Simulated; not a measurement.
# KF, a composed functional: a self-consistent calculation at fixed positions

Program: an electronic-structure code (development build), plane waves with its own PAW datasets. The cell is strained, with displaced atoms. It was generated, and needn't be a real material.

## Input

Lengths are in Å, energies in eV and positions fractional. Keys for the starting density, mixing and convergence are left out.

```yaml
crystal:
  lattice:
    - [0.010088, 2.646104, 2.742918]
    - [2.729525, -0.01036, 2.763366]
    - [2.741334, 2.678361, -0.022169]
  atoms:
    - { symbol: K, position: [0.998738, 0.015478, 0.966133] }
    - { symbol: F, position: [0.507475, 0.475761, 0.536141] }
kpoints:
  mp_grid: { grid: [6, 6, 6], shift: [0.0, 0.0, 0.0] }
magnetization:
  spin_polarized: false
scf:
  occupations: { method: fermi_dirac }
  lower_state_search: "off"
hamiltonian:
  pseudopotentials: { kind: paw }
  xc: { exchange: { rpbe: 0.83, slater: 0.17 }, correlation: pbesol }
basis:
  ecutwfc: 420
```

## Result

- Free energy: -2344.1361 eV per cell, -1172.0681 eV per atom (its zero depends on the PAW datasets)
- Energy extrapolated to zero smearing: -2344.1361 eV per cell
- Valence electrons: 16
- k-points at the start of the run: 112
- Spin: not polarised

Electrons near each atom are the smooth valence density's integral over a sphere (radii in Å: K 1.40, F 0.96). The spheres may overlap, only waves up to 11 Å⁻¹ are summed, and the values aren't ionic charges.

| Atom | Electrons |
|---|---|
| K 1 | 7.87 |
| F 2 | 6.69 |

Long-wave Fourier components of the smooth valence density, as its integral over the cell times exp(-iG·r), in electrons:

| h k l | d, Å | Re | Im |
|---|---|---|---|
| 0 0 1 | 3.166 | -0.41 | 2.42 |
| 0 1 0 | 3.148 | -0.40 | -1.38 |
| 1 1 1 | 3.132 | -0.45 | 1.34 |
| 1 0 0 | 3.116 | -0.45 | 0.31 |
| 1 1 0 | 2.764 | 9.99 | 0.14 |
| 0 1 1 | 2.730 | 9.88 | 0.14 |
| 1 0 1 | 2.667 | 9.42 | -0.43 |
| 1 0 -1 | 1.943 | 6.49 | 0.13 |
| 1 2 1 | 1.942 | 6.60 | 0.19 |
| 0 1 -1 | 1.935 | 6.16 | 0.58 |
| 1 1 2 | 1.916 | 6.09 | -0.41 |
| 2 1 1 | 1.904 | 6.33 | -0.29 |
| 1 -1 0 | 1.900 | 6.29 | -0.47 |
| 1 1 -1 | 1.668 | -1.09 | -1.58 |

This state isn't known to be the ground state.
